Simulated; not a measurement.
# FeAs, a composed functional: a self-consistent calculation at fixed positions

Program: an electronic-structure code (development build), plane waves with its own PAW datasets. The cell is a known structure type with other elements put in, at an estimated volume. It was generated, and needn't be a real material.

## Input

Lengths are in Å, energies in eV and positions fractional. Keys for the starting density, mixing and convergence are left out.

```yaml
crystal:
  lattice:
    - [0.0, 2.757676, 2.757676]
    - [2.757676, 0.0, 2.757676]
    - [2.757676, 2.757676, 0.0]
  atoms:
    - { symbol: Fe, position: [0.0, 0.0, 0.0], spin: 4.0 }
    - { symbol: As, position: [0.25, 0.25, 0.25] }
kpoints:
  mp_grid: { grid: [6, 6, 6], shift: [0, 0, 0] }
magnetization:
  spin_polarized: true
scf:
  occupations: { method: fermi_dirac, width: 0.0256 }
hamiltonian:
  pseudopotentials: { kind: paw }
  xc:
    exchange: pbe
    correlation: pbe
    exx: { coeff: 0.277, omega: 0.198 }
basis:
  ecutwfc: 420
```

## Result

- Free energy: -9335.7893 eV per cell, -4667.8947 eV per atom (its zero depends on the PAW datasets)
- Energy extrapolated to zero smearing: -9335.7885 eV per cell
- Valence electrons: 31
- k-points at the start of the run: 16
- Spin: collinear
- Total spin moment of the cell: about 3.0 μB

Electrons near each atom are the smooth valence density's integral over a sphere (radii in Å: Fe 1.40, As 1.40). The spheres may overlap, only waves up to 11 Å⁻¹ are summed, and the values aren't ionic charges. The spin moments are the program's own, from other spheres that don't overlap.

| Atom | Electrons | Spin moment, μB |
|---|---|---|
| Fe 1 | 15.47 | 3.18 |
| As 2 | 14.30 | -0.26 |

Long-wave Fourier components of the smooth valence density, as the integral over the cell of the density times exp(-iG·r), in electrons:

| h k l | d, Å | Re | Im |
|---|---|---|---|
| 0 0 1 | 3.184 | 11.7 | -10.5 |
| 0 1 0 | 3.184 | 11.7 | -10.5 |
| 1 0 0 | 3.184 | 11.7 | -10.5 |
| 1 1 1 | 3.184 | 11.7 | 10.5 |
| 0 1 1 | 2.758 | 1.41 | 0.00 |
| 1 0 1 | 2.758 | 1.27 | 0.00 |
| 1 1 0 | 2.758 | 1.27 | 0.00 |
| 0 1 -1 | 1.950 | 15.0 | 0.00 |
| 1 0 -1 | 1.950 | 15.2 | 0.00 |
| 1 1 2 | 1.950 | 15.2 | 0.00 |
| 1 2 1 | 1.950 | 15.2 | 0.00 |
| 1 -1 0 | 1.950 | 15.2 | 0.00 |
| 2 1 1 | 1.950 | 15.0 | 0.00 |
| 0 1 2 | 1.663 | 6.98 | 5.75 |

This state isn't known to be the ground state.
